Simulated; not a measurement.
# Ag4S6Ge2, r2SCAN: a self-consistent calculation at fixed positions

Program: an electronic-structure code (development build), plane waves with its own PAW datasets. The cell is strained, with displaced atoms. It was generated, and needn't be a real material.

## Input

Lengths are in Å, energies in eV and positions fractional. Keys for the starting density, mixing and convergence are left out.

```yaml
crystal:
  lattice:
    - [5.309574, 3.324389, 0.038845]
    - [5.696754, -3.969289, -0.030543]
    - [-0.004467, -0.062183, -6.120283]
  atoms:
    - { symbol: Ag, position: [0.986104, 0.318336, 0.029435] }
    - { symbol: Ag, position: [0.980525, 0.702633, 0.52329] }
    - { symbol: Ag, position: [0.69134, 0.997666, 0.02788] }
    - { symbol: Ag, position: [0.323664, 0.993504, 0.531891] }
    - { symbol: S, position: [0.310283, 0.679988, 0.685934] }
    - { symbol: S, position: [0.66859, 0.322713, 0.1774] }
    - { symbol: S, position: [0.956244, 0.346595, 0.598718] }
    - { symbol: S, position: [0.055652, 0.656954, 0.08842] }
    - { symbol: S, position: [0.671645, 0.057359, 0.599361] }
    - { symbol: S, position: [0.362426, 0.92595, 0.112075] }
    - { symbol: Ge, position: [0.405733, 0.585759, 0.055929] }
    - { symbol: Ge, position: [0.590691, 0.421034, 0.531536] }
kpoints:
  mp_grid: { grid: [3, 3, 3], shift: [0.5, 0.5, 0.5] }
magnetization:
  spin_polarized: false
scf:
  occupations: { method: fermi_dirac, width: 0.0372 }
  lower_state_search: "off"
hamiltonian:
  pseudopotentials: { kind: paw }
  xc: r2scan
basis:
  ecutwfc: 500
```

## Result

- Free energy: -44455.8209 eV per cell, -3704.6517 eV per atom (its zero depends on the PAW datasets)
- Energy extrapolated to zero smearing: -44455.8209 eV per cell
- Valence electrons: 140
- k-points at the start of the run: 14
- Spin: not polarised

Electrons near each atom are the smooth valence density's integral over a sphere (radii in Å: Ag 1.40, S 1.32, Ge 1.40). The spheres may overlap, only waves up to 11 Å⁻¹ are summed, and the values aren't ionic charges.

| Atom | Electrons |
|---|---|
| Ag 1 | 18.18 |
| Ag 2 | 18.19 |
| Ag 3 | 18.16 |
| Ag 4 | 18.12 |
| S 5 | 5.64 |
| S 6 | 5.86 |
| S 7 | 5.43 |
| S 8 | 5.56 |
| S 9 | 5.39 |
| S 10 | 5.41 |
| Ge 11 | 13.65 |
| Ge 12 | 13.29 |

Long-wave Fourier components of the smooth valence density, as the integral over the cell of the density times exp(-iG·r), in electrons:

| h k l | d, Å | Re | Im |
|---|---|---|---|
| 0 1 0 | 6.387 | -0.28 | 2.83 |
| 0 0 1 | 6.119 | -0.40 | -1.97 |
| 1 0 0 | 5.762 | -0.94 | 3.88 |
| 1 1 0 | 5.478 | 3.65 | 0.28 |
| 0 1 1 | 4.454 | -4.13 | -10.8 |
| 0 1 -1 | 4.384 | 0.92 | -14.8 |
| 1 0 -1 | 4.232 | -1.75 | 9.16 |
| 1 0 1 | 4.159 | 3.85 | 12.2 |
| 1 1 -1 | 4.088 | 1.02 | 2.95 |
| 1 1 1 | 4.075 | 1.67 | -0.49 |
| 1 -1 0 | 3.629 | -27.5 | 0.33 |
| 1 2 0 | 3.419 | -54.3 | 1.10 |
| 0 2 0 | 3.193 | 15.3 | 4.15 |
| 1 -1 -1 | 3.149 | -8.80 | 56.9 |

This state isn't known to be the ground state.
